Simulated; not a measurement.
# YbCl2O2H2, r2SCAN: a self-consistent calculation at fixed positions

Program: an electronic-structure code (development build), plane waves with its own PAW datasets. The system is an isolated atom, molecule or cluster in a periodic box.

## Input

Lengths are in Å, energies in eV and positions fractional. Keys for the starting density, mixing and convergence are left out.

```yaml
crystal:
  lattice:
    - [16.020373, 0.0, 0.0]
    - [0.0, 16.007445, 0.0]
    - [0.0, 0.0, 16.141739]
  atoms:
    - { symbol: Yb, position: [0.450044986, 0.538163361, 0.502648534] }
    - { symbol: Cl, position: [0.409364431, 0.63310773, 0.363839851] }
    - { symbol: Cl, position: [0.424390166, 0.36689227, 0.465447666] }
    - { symbol: O, position: [0.366596202, 0.57041655, 0.621111849] }
    - { symbol: H, position: [0.375582587, 0.632868255, 0.636160149] }
    - { symbol: O, position: [0.599767721, 0.550394366, 0.5282522] }
    - { symbol: H, position: [0.633403798, 0.593434287, 0.498626844] }
kpoints:
  mp_grid: { grid: [1, 1, 1], shift: [0.0, 0.0, 0.0] }
magnetization:
  spin_polarized: false
scf:
  occupations: { method: gaussian, width: 0.0109 }
  lower_state_search: standard
hamiltonian:
  pseudopotentials: { kind: paw }
  xc: r2scan
basis:
  ecutwfc: 500
```

## Result

- Free energy: -17142.6667 eV per cell, -2448.9524 eV per atom (its zero depends on the PAW datasets)
- Energy extrapolated to zero smearing: -17142.6627 eV per cell
- Valence electrons: 52
- k-points at the start of the run: 1
- Spin: not polarised

Electrons near each atom are the smooth valence density's integral over a sphere (radii in Å: Yb 1.40, Cl 1.28, O 0.95, H 0.66). The spheres may overlap, only waves up to 11 Å⁻¹ are summed, and the values aren't ionic charges.

| Atom | Electrons |
|---|---|
| Yb 1 | 21.69 |
| Cl 2 | 6.08 |
| Cl 3 | 6.06 |
| O 4 | 5.62 |
| H 5 | 0.89 |
| O 6 | 5.66 |
| H 7 | 0.97 |

Long-wave Fourier components of the smooth valence density, as its integral over the cell times exp(-iG·r), in electrons:

| h k l | d, Å | Re | Im |
|---|---|---|---|
| 0 0 1 | 16.142 | -46.4 | -0.45 |
| 1 0 0 | 16.020 | -44.3 | -15.0 |
| 0 1 0 | 16.007 | -44.5 | 11.1 |
| 1 0 1 | 11.371 | 39.5 | 13.2 |
| 1 0 -1 | 11.371 | 40.4 | 10.8 |
| 0 1 1 | 11.366 | 40.3 | -9.51 |
| 0 1 -1 | 11.366 | 40.1 | -7.11 |
| 1 1 0 | 11.323 | 41.1 | 3.08 |
| 1 -1 0 | 11.323 | 35.0 | 20.8 |
| 1 1 1 | 9.270 | -37.0 | -2.66 |
| 1 1 -1 | 9.270 | -35.6 | -3.04 |
| 1 -1 1 | 9.270 | -33.4 | -16.0 |
| 1 -1 -1 | 9.270 | -33.4 | -16.7 |
| 0 0 2 | 8.071 | 33.4 | -0.36 |

This state isn't known to be the ground state.
